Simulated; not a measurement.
# Cs2Ni2Cl6, PBE: a self-consistent calculation at fixed positions

Program: an electronic-structure code (development build), plane waves with its own PAW datasets. The cell is strained, with displaced atoms. It was generated, and needn't be a real material.

## Input

Lengths are in Å, energies in eV and positions fractional. Keys for the starting density, mixing and convergence are left out.

```yaml
crystal:
  lattice:
    - [7.121934, -0.041729, -0.047003]
    - [-3.597106, 6.31329, 0.07842]
    - [-0.038961, 0.052564, 6.189111]
  atoms:
    - { symbol: Cs, position: [0.33152, 0.670515, 0.707795] }
    - { symbol: Cs, position: [0.674498, 0.31454, 0.23019] }
    - { symbol: Ni, position: [0.975173, 0.985662, 0.997719] }
    - { symbol: Ni, position: [0.977032, 0.99969, 0.507849] }
    - { symbol: Cl, position: [0.164407, 0.317986, 0.24797] }
    - { symbol: Cl, position: [0.862499, 0.152999, 0.763257] }
    - { symbol: Cl, position: [0.664613, 0.834399, 0.255247] }
    - { symbol: Cl, position: [0.847373, 0.690024, 0.734991] }
    - { symbol: Cl, position: [0.128732, 0.84252, 0.259505] }
    - { symbol: Cl, position: [0.294689, 0.161435, 0.759855] }
kpoints:
  mp_grid: { grid: [3, 3, 3], shift: [0.0, 0.0, 0.5] }
magnetization:
  spin_polarized: false
scf:
  occupations: { method: fermi_dirac }
  lower_state_search: "off"
hamiltonian:
  pseudopotentials: { kind: paw }
  xc: pbe
basis:
  ecutwfc: 420
```

## Result

- Free energy: -29508.5983 eV per cell, -2950.8598 eV per atom (its zero depends on the PAW datasets)
- Energy extrapolated to zero smearing: -29508.3765 eV per cell
- Valence electrons: 96
- k-points at the start of the run: 14
- Spin: not polarised

Electrons near each atom are the smooth valence density's integral over a sphere (radii in Å: Cs 1.40, Ni 1.38, Cl 1.28). The spheres may overlap, only waves up to 11 Å⁻¹ are summed, and the values aren't ionic charges.

| Atom | Electrons |
|---|---|
| Cs 1 | 6.69 |
| Cs 2 | 6.69 |
| Ni 3 | 17.33 |
| Ni 4 | 17.31 |
| Cl 5 | 6.17 |
| Cl 6 | 6.26 |
| Cl 7 | 6.19 |
| Cl 8 | 6.21 |
| Cl 9 | 6.20 |
| Cl 10 | 6.19 |

Long-wave Fourier components of the smooth valence density, as its integral over the cell times exp(-iG·r), in electrons:

| h k l | d, Å | Re | Im |
|---|---|---|---|
| 0 1 0 | 6.291 | 35.6 | 1.55 |
| 1 -1 0 | 6.228 | 36.0 | 4.64 |
| 0 0 1 | 6.188 | -1.08 | 0.77 |
| 1 0 0 | 6.167 | 36.3 | 4.38 |
| 0 1 1 | 4.450 | -0.73 | -0.89 |
| 1 -1 -1 | 4.433 | 1.75 | -4.39 |
| 0 1 -1 | 4.374 | 2.01 | -3.05 |
| 1 0 -1 | 4.374 | -1.75 | -0.56 |
| 1 0 1 | 4.362 | 2.09 | 3.69 |
| 1 -1 1 | 4.347 | -1.08 | 0.29 |
| 1 -2 0 | 3.632 | 28.8 | 1.56 |
| 1 1 0 | 3.596 | 27.9 | 5.58 |
| 2 -1 0 | 3.561 | 28.7 | 3.86 |
| 1 -2 -1 | 3.162 | 2.92 | -3.03 |

This state isn't known to be the ground state.
